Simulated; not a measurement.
# Pd2Cl4, r2SCAN: a self-consistent calculation at fixed positions

Program: an electronic-structure code (development build), plane waves with its own PAW datasets. The cell is disordered. It was generated, and needn't be a real material.

## Input

Lengths are in Å, energies in eV and positions fractional. Keys for the starting density, mixing and convergence are left out.

```yaml
crystal:
  lattice:
    - [5.533055, 0.362304, -0.367796]
    - [0.751916, 5.21693, -1.183381]
    - [0.331633, -0.612916, 5.666315]
  atoms:
    - { symbol: Pd, position: [0.654293, 0.058391, 0.643676] }
    - { symbol: Pd, position: [0.132142, 0.199507, 0.976999] }
    - { symbol: Cl, position: [0.053082, 0.798735, 0.225064] }
    - { symbol: Cl, position: [0.919161, 0.465852, 0.54338] }
    - { symbol: Cl, position: [0.374701, 0.61526, 0.631661] }
    - { symbol: Cl, position: [0.546482, 0.786492, 0.106655] }
kpoints:
  mp_grid: { grid: [4, 4, 4], shift: [0.5, 0.0, 0.5] }
magnetization:
  spin_polarized: false
scf:
  occupations: { method: fermi_dirac }
  lower_state_search: "off"
hamiltonian:
  pseudopotentials: { kind: paw }
  xc: r2scan
basis:
  ecutwfc: 500
```

## Result

- Free energy: -18301.9628 eV per cell, -3050.3271 eV per atom (its zero depends on the PAW datasets)
- Energy extrapolated to zero smearing: -18301.7631 eV per cell
- Valence electrons: 64
- k-points at the start of the run: 32
- Spin: not polarised

Electrons near each atom are the smooth valence density's integral over a sphere (radii in Å: Pd 1.40, Cl 1.28). The spheres may overlap, only waves up to 11 Å⁻¹ are summed, and the values aren't ionic charges.

| Atom | Electrons |
|---|---|
| Pd 1 | 16.69 |
| Pd 2 | 16.70 |
| Cl 3 | 5.99 |
| Cl 4 | 6.00 |
| Cl 5 | 5.98 |
| Cl 6 | 5.97 |

Long-wave Fourier components of the smooth valence density, as the integral over the cell of the density times exp(-iG·r), in electrons:

| h k l | d, Å | Re | Im |
|---|---|---|---|
| 1 0 0 | 5.417 | 2.59 | -0.13 |
| 0 0 1 | 5.413 | 1.75 | 10.9 |
| 0 1 0 | 5.002 | 12.3 | -6.82 |
| 0 1 -1 | 4.443 | -7.10 | -11.8 |
| 1 1 0 | 4.166 | -8.50 | -1.82 |
| 1 0 1 | 3.943 | 3.22 | -23.8 |
| 1 0 -1 | 3.725 | 15.4 | -8.40 |
| 1 1 -1 | 3.722 | 1.12 | -17.0 |
| 1 -1 0 | 3.325 | -2.28 | 14.9 |
| 1 -1 1 | 3.206 | 10.8 | -5.61 |
| 0 1 1 | 3.202 | 12.2 | -1.45 |
| 1 1 1 | 2.998 | -11.0 | -18.9 |
| 0 1 -2 | 2.778 | -6.68 | -5.68 |
| 2 0 0 | 2.708 | 1.58 | -18.6 |

This state isn't known to be the ground state.
